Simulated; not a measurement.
# I4Cu2Hg, PBE with spin-orbit coupling: a self-consistent calculation at fixed positions

Program: an electronic-structure code (development build), plane waves with its own PAW datasets. The cell is strained, with displaced atoms. It was generated, and needn't be a real material.

## Input

Lengths are in Å, energies in eV and positions fractional. Keys for the starting density, mixing and convergence are left out.

```yaml
crystal:
  lattice:
    - [0.114412, 6.117631, 0.035638]
    - [6.00135, 0.114412, -0.016105]
    - [3.074064, 3.080211, -6.010186]
  atoms:
    - { symbol: I, position: [0.399632, 0.397462, 0.737777] }
    - { symbol: I, position: [0.598324, 0.148814, 0.265661] }
    - { symbol: I, position: [0.85649, 0.868478, 0.745559] }
    - { symbol: I, position: [0.141874, 0.600497, 0.25806] }
    - { symbol: Cu, position: [0.742679, 0.232771, 0.507634] }
    - { symbol: Cu, position: [0.253581, 0.761118, 0.500764] }
    - { symbol: Hg, position: [0.004381, 0.000668, 0.005626] }
kpoints:
  mp_grid: { grid: [4, 4, 3], shift: [0.0, 0.0, 0.0] }
magnetization:
  noncollinear: true
  spin_orbit: true
scf:
  occupations: { method: fermi_dirac, width: 0.0121 }
hamiltonian:
  pseudopotentials: { kind: paw_fr }
  xc: pbe
basis:
  ecutwfc: 420
```

## Result

- Free energy: -57170.2889 eV per cell, -8167.1841 eV per atom (its zero depends on the PAW datasets)
- Energy extrapolated to zero smearing: -57170.2889 eV per cell
- Valence electrons: 126
- k-points at the start of the run: 26
- Spin: spinor wavefunctions, with every site's spin moment under 0.01 μB

Electrons near each atom are the smooth valence density's integral over a sphere (radii in Å: I 1.40, Cu 1.40, Hg 1.40). The spheres may overlap, only waves up to 11 Å⁻¹ are summed, and the values aren't ionic charges.

| Atom | Electrons |
|---|---|
| I 1 | 15.16 |
| I 2 | 15.15 |
| I 3 | 15.17 |
| I 4 | 15.13 |
| Cu 5 | 18.60 |
| Cu 6 | 18.47 |
| Hg 7 | 18.61 |

Long-wave Fourier components of the smooth valence density, as the integral over the cell of the density times exp(-iG·r), in electrons:

| h k l | d, Å | Re | Im |
|---|---|---|---|
| 0 0 1 | 6.020 | -21.4 | 0.36 |
| 1 0 0 | 5.478 | 10.5 | -0.54 |
| 1 0 1 | 5.425 | 13.1 | -1.02 |
| 0 1 1 | 5.381 | 10.0 | 1.75 |
| 0 1 0 | 5.356 | 15.2 | -1.12 |
| 1 1 1 | 4.365 | -16.8 | -1.85 |
| 1 -1 0 | 4.203 | -16.3 | -0.02 |
| 1 1 0 | 3.541 | 45.8 | 45.8 |
| 1 1 2 | 3.526 | 43.1 | -47.3 |
| 1 -1 -1 | 3.466 | 46.5 | -43.2 |
| 1 -1 1 | 3.426 | 43.6 | 42.1 |
| 1 0 -1 | 3.373 | 20.6 | 0.24 |
| 0 1 2 | 3.344 | 19.0 | 0.93 |
| 1 0 2 | 3.337 | 16.6 | -1.35 |

This state isn't known to be the ground state.
